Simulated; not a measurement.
# EuS, PBE: a self-consistent calculation at fixed positions

Program: an electronic-structure code (development build), plane waves with its own PAW datasets. The cell is a known structure type with other elements put in, then strained and with its atoms displaced. It was generated, and needn't be a real material.

## Input

Lengths are in Å, energies in eV and positions fractional. Keys for the starting density, mixing and convergence are left out.

```yaml
crystal:
  lattice:
    - [0.018846, 3.013486, 3.040161]
    - [3.023618, 0.015302, 3.043705]
    - [3.036375, 3.029787, 0.002545]
  atoms:
    - { symbol: Eu, position: [0.993871, 0.02648, 0.983548] }
    - { symbol: S, position: [0.503752, 0.520507, 0.505058] }
kpoints:
  mp_grid: { grid: [5, 5, 5], shift: [0.0, 0.0, 0.0] }
magnetization:
  spin_polarized: true
scf:
  occupations: { method: fermi_dirac }
hamiltonian:
  pseudopotentials: { kind: paw }
  xc: pbe
basis:
  ecutwfc: 420
```

## Result

- Free energy: -9672.8442 eV per cell, -4836.4221 eV per atom (its zero depends on the PAW datasets)
- Energy extrapolated to zero smearing: -9672.8218 eV per cell
- Valence electrons: 23
- k-points at the start of the run: 63
- Spin: collinear
- Total spin moment of the cell: about 7.0 μB

Electrons near each atom are the smooth valence density's integral over a sphere (radii in Å: Eu 1.40, S 1.32). The spheres may overlap, only waves up to 11 Å⁻¹ are summed, and the values aren't ionic charges. The spin moments are the program's own, from other spheres that don't overlap.

| Atom | Electrons | Spin moment, μB |
|---|---|---|
| Eu 1 | 14.76 | 6.75 |
| S 2 | 5.34 | -0.06 |

Long-wave Fourier components of the smooth valence density, as its integral over the cell times exp(-iG·r), in electrons:

| h k l | d, Å | Re | Im |
|---|---|---|---|
| 1 1 1 | 3.507 | 7.66 | 0.36 |
| 0 0 1 | 3.503 | 7.54 | 1.25 |
| 0 1 0 | 3.483 | 7.46 | -1.38 |
| 1 0 0 | 3.478 | 7.57 | 0.50 |
| 1 1 0 | 3.041 | 12.5 | -1.68 |
| 0 1 1 | 3.020 | 12.5 | -1.06 |
| 1 0 1 | 3.014 | 12.4 | 1.23 |
| 1 2 1 | 2.145 | 7.59 | -1.60 |
| 1 1 2 | 2.145 | 7.72 | 0.30 |
| 0 1 -1 | 2.141 | 7.49 | -1.88 |
| 1 0 -1 | 2.141 | 7.73 | -0.42 |
| 2 1 1 | 2.140 | 7.71 | -0.13 |
| 1 -1 0 | 2.122 | 7.47 | 1.45 |
| 2 2 1 | 1.834 | 4.75 | -0.65 |

This state isn't known to be the ground state.
